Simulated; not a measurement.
# W2Mg2Se, r2SCAN: a self-consistent calculation at fixed positions

Program: an electronic-structure code (development build), plane waves with its own PAW datasets. The cell is a crystal's, with a point defect. It was generated, and needn't be a real material.

## Input

Lengths are in Å, energies in eV and positions fractional. Keys for the starting density, mixing and convergence are left out.

```yaml
crystal:
  lattice:
    - [5.384338, -0.162843, -0.005408]
    - [-0.196943, 6.424861, 0.083416]
    - [0.02692, 0.071522, 5.367139]
  atoms:
    - { symbol: W, position: [0.034853, 0.195627, 0.225008] }
    - { symbol: W, position: [0.005196, 0.810917, 0.741037] }
    - { symbol: Mg, position: [0.513397, 0.653774, 0.273974] }
    - { symbol: Mg, position: [0.491011, 0.312807, 0.705595] }
    - { symbol: Se, position: [0.91494, 0.399767, 0.795483] }
kpoints:
  mp_grid: { grid: [4, 3, 4], shift: [0.5, 0.0, 0.0] }
magnetization:
  spin_polarized: false
scf:
  occupations: { method: fermi_dirac }
  lower_state_search: "off"
hamiltonian:
  pseudopotentials: { kind: paw }
  xc: r2scan
basis:
  ecutwfc: 500
```

## Result

- Free energy: -30112.0468 eV per cell, -6022.4094 eV per atom (its zero depends on the PAW datasets)
- Energy extrapolated to zero smearing: -30111.8970 eV per cell
- Valence electrons: 64
- k-points at the start of the run: 24
- Spin: not polarised

Electrons near each atom are the smooth valence density's integral over a sphere (radii in Å: W 1.40, Mg 1.40, Se 1.40). The spheres may overlap, only waves up to 11 Å⁻¹ are summed, and the values aren't ionic charges.

| Atom | Electrons |
|---|---|
| W 1 | 11.75 |
| W 2 | 11.77 |
| Mg 3 | 8.53 |
| Mg 4 | 8.74 |
| Se 5 | 15.07 |

Long-wave Fourier components of the smooth valence density, as its integral over the cell times exp(-iG·r), in electrons:

| h k l | d, Å | Re | Im |
|---|---|---|---|
| 0 1 0 | 6.414 | -11.7 | -9.60 |
| 1 0 0 | 5.377 | 17.0 | 4.51 |
| 0 0 1 | 5.366 | 1.36 | 13.2 |
| 1 -1 0 | 4.250 | 4.34 | -0.78 |
| 0 1 1 | 4.170 | 1.69 | -11.2 |
| 0 1 -1 | 4.063 | -3.92 | 5.00 |
| 1 1 0 | 4.002 | 6.45 | -11.7 |
| 1 0 1 | 3.808 | 0.48 | 12.2 |
| 1 0 -1 | 3.788 | 13.9 | -9.17 |
| 1 -1 -1 | 3.353 | -29.5 | 17.0 |
| 1 -1 1 | 3.310 | 20.6 | -11.4 |
| 1 1 1 | 3.240 | -19.8 | -8.94 |
| 0 2 0 | 3.207 | -15.6 | 9.79 |
| 1 1 -1 | 3.177 | 14.5 | -2.14 |

This state isn't known to be the ground state.
